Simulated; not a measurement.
# Zn3O8Cd2, r2SCAN: a self-consistent calculation at fixed positions

Program: an electronic-structure code (development build), plane waves with its own PAW datasets. The cell is a known structure type with other elements put in, then strained and with its atoms displaced. It was generated, and needn't be a real material.

## Input

Lengths are in Å, energies in eV and positions fractional. Keys for the starting density, mixing and convergence are left out.

```yaml
crystal:
  lattice:
    - [-0.05904, 5.940363, -0.040308]
    - [5.407213, -3.025104, 0.039925]
    - [1.622424, 0.01552, -4.546133]
  atoms:
    - { symbol: Zn, position: [0.242521, 0.976221, 0.992818] }
    - { symbol: Zn, position: [0.713575, 0.966325, 0.954731] }
    - { symbol: O, position: [0.083597, 0.180075, 0.061498] }
    - { symbol: O, position: [0.919267, 0.837318, 0.885843] }
    - { symbol: Zn, position: [0.002895, 0.00717, 0.505535] }
    - { symbol: O, position: [0.349068, 0.24825, 0.540597] }
    - { symbol: O, position: [0.152245, 0.820807, 0.361646] }
    - { symbol: O, position: [0.675991, 0.815791, 0.391778] }
    - { symbol: O, position: [0.878685, 0.210829, 0.559266] }
    - { symbol: Cd, position: [0.747042, 0.457299, 0.337043] }
    - { symbol: Cd, position: [0.288663, 0.558258, 0.653507] }
    - { symbol: O, position: [0.60582, 0.199903, 0.058332] }
    - { symbol: O, position: [0.382109, 0.796449, 0.949294] }
kpoints:
  mp_grid: { grid: [4, 4, 4], shift: [0.0, 0.5, 0.0] }
magnetization:
  spin_polarized: false
scf:
  occupations: { method: fermi_dirac }
  lower_state_search: "off"
hamiltonian:
  pseudopotentials: { kind: paw }
  xc: r2scan
basis:
  ecutwfc: 500
```

## Result

- Free energy: -31046.4232 eV per cell, -2388.1864 eV per atom (its zero depends on the PAW datasets)
- Energy extrapolated to zero smearing: -31046.2033 eV per cell
- Valence electrons: 124
- k-points at the start of the run: 32
- Spin: not polarised

Electrons near each atom are the smooth valence density's integral over a sphere (radii in Å: Zn 1.40, O 0.95, Cd 1.40). The spheres may overlap, only waves up to 11 Å⁻¹ are summed, and the values aren't ionic charges.

| Atom | Electrons |
|---|---|
| Zn 1 | 13.44 |
| Zn 2 | 12.99 |
| O 3 | 5.56 |
| O 4 | 5.83 |
| Zn 5 | 13.15 |
| O 6 | 5.61 |
| O 7 | 5.71 |
| O 8 | 5.61 |
| O 9 | 5.69 |
| Cd 10 | 18.79 |
| Cd 11 | 18.70 |
| O 12 | 5.52 |
| O 13 | 5.79 |

Long-wave Fourier components of the smooth valence density, as its integral over the cell times exp(-iG·r), in electrons:

| h k l | d, Å | Re | Im |
|---|---|---|---|
| 1 -1 0 | 5.178 | 5.19 | 1.90 |
| 1 0 0 | 5.073 | 6.53 | -0.58 |
| 0 1 0 | 5.070 | 12.4 | 3.69 |
| 0 0 1 | 4.552 | -7.20 | 0.14 |
| 0 1 1 | 4.141 | 20.8 | 7.45 |
| 1 0 1 | 3.735 | 12.9 | -2.52 |
| 1 -1 -1 | 3.723 | 17.3 | -5.58 |
| 1 -1 1 | 3.179 | -35.6 | 1.02 |
| 1 0 -1 | 3.123 | -28.3 | 0.81 |
| 2 -1 0 | 2.970 | 18.7 | -4.80 |
| 1 -2 0 | 2.968 | 20.5 | 1.91 |
| 0 1 -1 | 2.936 | 29.5 | 1.99 |
| 1 1 0 | 2.908 | 20.7 | -1.99 |
| 1 -2 -1 | 2.892 | -30.9 | -1.09 |

This state isn't known to be the ground state.
